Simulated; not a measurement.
# W2Co6, HSE06: a self-consistent calculation at fixed positions

Program: an electronic-structure code (development build), plane waves with its own PAW datasets. The cell is a known structure type with other elements put in, then strained and with its atoms displaced. It was generated, and needn't be a real material.

## Input

Lengths are in Å, energies in eV and positions fractional. Keys for the starting density, mixing and convergence are left out.

```yaml
crystal:
  lattice:
    - [5.188823, -0.05824, -0.035598]
    - [-2.644849, 4.615479, 0.015358]
    - [-0.028568, -0.002262, 4.220682]
  atoms:
    - { symbol: W, position: [0.302016, 0.63291, 0.230255] }
    - { symbol: W, position: [0.665005, 0.344181, 0.754406] }
    - { symbol: Co, position: [0.849796, 0.645718, 0.241422] }
    - { symbol: Co, position: [0.203536, 0.808334, 0.78758] }
    - { symbol: Co, position: [0.333653, 0.178798, 0.250359] }
    - { symbol: Co, position: [0.20495, 0.357873, 0.800471] }
    - { symbol: Co, position: [0.823261, 0.137854, 0.267633] }
    - { symbol: Co, position: [0.670346, 0.78691, 0.750297] }
kpoints:
  mp_grid: { grid: [2, 2, 3], shift: [0, 0, 0] }
magnetization:
  spin_polarized: false
scf:
  occupations: { method: fermi_dirac }
hamiltonian:
  pseudopotentials: { kind: paw }
  xc: hse06
basis:
  ecutwfc: 420
```

## Result

The hybrid ran on the mesh above. Its free energy and density were then corrected to a 4×4×4 mesh, by adding the change that a PBE run showed between the two meshes.

- Free energy: -51509.0589 eV per cell, -6438.6324 eV per atom (its zero depends on the PAW datasets)
- Valence electrons: 130
- k-points at the start of the run: 8
- Spin: not polarised

Electrons near each atom are the smooth valence density's integral over a sphere (radii in Å: W 1.40, Co 1.39). The spheres may overlap, only waves up to 11 Å⁻¹ are summed, and the values aren't ionic charges.

| Atom | Electrons |
|---|---|
| W 1 | 12.70 |
| W 2 | 12.51 |
| Co 3 | 17.21 |
| Co 4 | 17.23 |
| Co 5 | 17.05 |
| Co 6 | 17.39 |
| Co 7 | 16.91 |
| Co 8 | 17.08 |

Long-wave Fourier components of the smooth valence density, as its integral over the cell times exp(-iG·r), in electrons:

| h k l | d, Å | Re | Im |
|---|---|---|---|
| 0 1 0 | 4.585 | -6.36 | 2.91 |
| 1 -1 0 | 4.559 | 5.04 | -0.17 |
| 1 0 0 | 4.473 | 0.63 | -3.86 |
| 0 0 1 | 4.220 | 8.62 | -0.96 |
| 1 -1 -1 | 3.115 | 8.98 | -1.11 |
| 0 1 -1 | 3.107 | 10.6 | 7.38 |
| 0 1 1 | 3.103 | -17.7 | -3.54 |
| 1 0 -1 | 3.089 | -8.32 | -0.76 |
| 1 -1 1 | 3.080 | -8.80 | 1.43 |
| 1 0 1 | 3.051 | 11.1 | -15.4 |
| 1 -2 0 | 2.660 | -10.6 | 7.66 |
| 1 1 0 | 2.608 | -10.8 | 6.04 |
| 2 -1 0 | 2.594 | -9.77 | 4.45 |
| 0 2 0 | 2.293 | -33.2 | -7.23 |

This state isn't known to be the ground state.
